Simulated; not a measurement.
# SbEr, PBE: a self-consistent calculation at fixed positions

Program: an electronic-structure code (development build), plane waves with its own PAW datasets. The cell is a known structure type with other elements put in, then strained and with its atoms displaced. It was generated, and needn't be a real material.

## Input

Lengths are in Å, energies in eV and positions fractional. Keys for the starting density, mixing and convergence are left out.

```yaml
crystal:
  lattice:
    - [0.003706, 3.031738, 3.041704]
    - [3.047893, -0.004716, 3.050127]
    - [3.042684, 3.034952, 0.000493]
  atoms:
    - { symbol: Sb, position: [0.952244, 0.031872, 0.979244] }
    - { symbol: Er, position: [0.513003, 0.524124, 0.50884] }
kpoints:
  mp_grid: { grid: [5, 5, 5], shift: [0.0, 0.5, 0.0] }
magnetization:
  spin_polarized: false
scf:
  occupations: { method: fermi_dirac }
  lower_state_search: "off"
hamiltonian:
  pseudopotentials: { kind: paw }
  xc: pbe
basis:
  ecutwfc: 420
```

## Result

- Free energy: -18572.1144 eV per cell, -9286.0572 eV per atom (its zero depends on the PAW datasets)
- Energy extrapolated to zero smearing: -18571.8398 eV per cell
- Valence electrons: 37
- k-points at the start of the run: 63
- Spin: not polarised

Electrons near each atom are the smooth valence density's integral over a sphere (radii in Å: Sb 1.40, Er 1.40). The spheres may overlap, only waves up to 11 Å⁻¹ are summed, and the values aren't ionic charges.

| Atom | Electrons |
|---|---|
| Sb 1 | 13.33 |
| Er 2 | 20.04 |

Long-wave Fourier components of the smooth valence density, as its integral over the cell times exp(-iG·r), in electrons:

| h k l | d, Å | Re | Im |
|---|---|---|---|
| 0 1 0 | 3.519 | -5.86 | 0.40 |
| 1 1 1 | 3.512 | -5.44 | 6.87 |
| 0 0 1 | 3.511 | -5.90 | 2.20 |
| 1 0 0 | 3.506 | -6.23 | 4.30 |
| 1 1 0 | 3.046 | 23.2 | -2.48 |
| 0 1 1 | 3.043 | 23.3 | -3.64 |
| 1 0 1 | 3.036 | 22.6 | 1.77 |
| 1 2 1 | 2.156 | 16.4 | -4.56 |
| 0 1 -1 | 2.153 | 17.0 | -3.12 |
| 1 -1 0 | 2.150 | 16.6 | 3.81 |
| 1 0 -1 | 2.150 | 17.3 | 0.78 |
| 1 1 2 | 2.149 | 16.4 | -1.51 |
| 2 1 1 | 2.147 | 15.8 | -0.82 |
| 1 2 0 | 1.839 | -3.43 | 2.93 |

This state isn't known to be the ground state.
